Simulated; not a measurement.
# MnCl2Te2H4, LDA: a self-consistent calculation at fixed positions

Program: an electronic-structure code (development build), plane waves with its own PAW datasets. The cell is a known structure type with other elements put in, at an estimated volume. It was generated, and needn't be a real material.

## Input

Lengths are in Å, energies in eV and positions fractional. Keys for the starting density, mixing and convergence are left out.

```yaml
crystal:
  lattice:
    - [4.206998, 4.996839, 0.0]
    - [4.206998, -4.996839, 0.0]
    - [0.631862, 0.0, -4.143765]
  atoms:
    - { symbol: Mn, position: [0.0, 0.0, 0.0] }
    - { symbol: Cl, position: [0.24089, 0.24089, 0.4415] }
    - { symbol: Cl, position: [0.75911, 0.75911, 0.5585] }
    - { symbol: Te, position: [0.24432, 0.75568, 0.0] }
    - { symbol: Te, position: [0.75568, 0.24432, 0.0] }
    - { symbol: H, position: [0.408189, 0.786764, 0.889308] }
    - { symbol: H, position: [0.213236, 0.591811, 0.110692] }
    - { symbol: H, position: [0.591811, 0.213236, 0.110692] }
    - { symbol: H, position: [0.786764, 0.408189, 0.889308] }
kpoints:
  mp_grid: { grid: [3, 3, 4], shift: [0.0, 0.0, 0.0] }
magnetization:
  spin_polarized: false
scf:
  occupations: { method: gaussian, width: 0.015 }
  lower_state_search: "off"
hamiltonian:
  pseudopotentials: { kind: paw }
  xc: lda
basis:
  ecutwfc: 420
```

## Result

- Free energy: -19615.8354 eV per cell, -2179.5373 eV per atom (its zero depends on the PAW datasets)
- Energy extrapolated to zero smearing: -19615.8328 eV per cell
- Valence electrons: 65
- k-points at the start of the run: 14
- Spin: not polarised

Electrons near each atom are the smooth valence density's integral over a sphere (radii in Å: Mn 1.40, Cl 1.28, Te 1.40, H 0.66). The spheres may overlap, only waves up to 11 Å⁻¹ are summed, and the values aren't ionic charges.

| Atom | Electrons |
|---|---|
| Mn 1 | 14.21 |
| Cl 2 | 6.07 |
| Cl 3 | 6.07 |
| Te 4 | 15.42 |
| Te 5 | 15.42 |
| H 6 | 1.42 |
| H 7 | 1.42 |
| H 8 | 1.42 |
| H 9 | 1.42 |

Long-wave Fourier components of the smooth valence density, as its integral over the cell times exp(-iG·r), in electrons:

| h k l | d, Å | Re | Im |
|---|---|---|---|
| 0 1 0 | 6.393 | 14.3 | 0.00 |
| 1 0 0 | 6.393 | 14.3 | 0.00 |
| 1 -1 0 | 4.997 | -4.13 | 0.00 |
| 1 1 0 | 4.159 | 27.0 | 0.00 |
| 0 0 1 | 4.144 | 28.6 | 0.00 |
| 0 1 1 | 3.677 | 7.62 | 0.00 |
| 1 0 1 | 3.677 | 7.62 | 0.00 |
| 0 1 -1 | 3.307 | 14.0 | 0.00 |
| 1 0 -1 | 3.307 | 14.0 | 0.00 |
| 0 2 0 | 3.197 | -17.4 | 0.00 |
| 2 0 0 | 3.197 | -17.4 | 0.00 |
| 1 -1 1 | 3.190 | -17.6 | 0.00 |
| 1 -1 -1 | 3.190 | -17.6 | 0.00 |
| 1 1 1 | 3.185 | 39.5 | 0.00 |

This state isn't known to be the ground state.
